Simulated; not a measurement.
# Sr2Si2Zn2, PBE: a self-consistent calculation at fixed positions

Program: an electronic-structure code (development build), plane waves with its own PAW datasets. The cell is a known structure type with other elements put in, then strained and with its atoms displaced. It was generated, and needn't be a real material.

## Input

Lengths are in Å, energies in eV and positions fractional. Keys for the starting density, mixing and convergence are left out.

```yaml
crystal:
  lattice:
    - [2.142215, 3.779181, -0.063436]
    - [-1.972854, 3.6814, -0.079102]
    - [0.034579, -0.181641, 8.932109]
  atoms:
    - { symbol: Sr, position: [0.982836, 0.004508, 0.002812] }
    - { symbol: Sr, position: [0.990408, 0.043847, 0.49417] }
    - { symbol: Si, position: [0.330562, 0.351636, 0.247041] }
    - { symbol: Si, position: [0.699959, 0.695962, 0.764326] }
    - { symbol: Zn, position: [0.338893, 0.313141, 0.737655] }
    - { symbol: Zn, position: [0.676934, 0.655923, 0.253455] }
kpoints:
  mp_grid: { grid: [5, 5, 2], shift: [0.0, 0.5, 0.0] }
magnetization:
  spin_polarized: false
scf:
  occupations: { method: fermi_dirac }
  lower_state_search: "off"
hamiltonian:
  pseudopotentials: { kind: paw }
  xc: pbe
basis:
  ecutwfc: 420
```

## Result

- Free energy: -15000.1928 eV per cell, -2500.0321 eV per atom (its zero depends on the PAW datasets)
- Energy extrapolated to zero smearing: -15000.1718 eV per cell
- Valence electrons: 52
- k-points at the start of the run: 26
- Spin: not polarised

Electrons near each atom are the smooth valence density's integral over a sphere (radii in Å: Sr 1.40, Si 1.40, Zn 1.40). The spheres may overlap, only waves up to 11 Å⁻¹ are summed, and the values aren't ionic charges.

| Atom | Electrons |
|---|---|
| Sr 1 | 8.08 |
| Sr 2 | 8.08 |
| Si 3 | 3.38 |
| Si 4 | 3.42 |
| Zn 5 | 11.52 |
| Zn 6 | 11.48 |

Long-wave Fourier components of the smooth valence density, as the integral over the cell of the density times exp(-iG·r), in electrons:

| h k l | d, Å | Re | Im |
|---|---|---|---|
| 0 0 1 | 8.927 | -0.74 | -0.54 |
| 0 0 2 | 4.463 | -11.4 | -0.53 |
| 1 1 0 | 3.725 | -0.92 | -0.67 |
| 1 0 0 | 3.673 | 0.90 | 1.56 |
| 0 1 0 | 3.531 | 0.69 | -2.28 |
| 1 1 -1 | 3.487 | 13.3 | 2.75 |
| 1 0 -1 | 3.411 | -12.5 | 1.56 |
| 1 1 1 | 3.390 | -12.3 | -0.49 |
| 1 0 1 | 3.383 | 13.2 | 0.02 |
| 0 1 -1 | 3.313 | -12.4 | 0.18 |
| 0 1 1 | 3.254 | 13.4 | 3.45 |
| 0 0 3 | 2.976 | 2.19 | -0.50 |
| 1 1 -2 | 2.917 | 17.3 | -1.00 |
| 1 0 -2 | 2.852 | 18.9 | -0.46 |

This state isn't known to be the ground state.
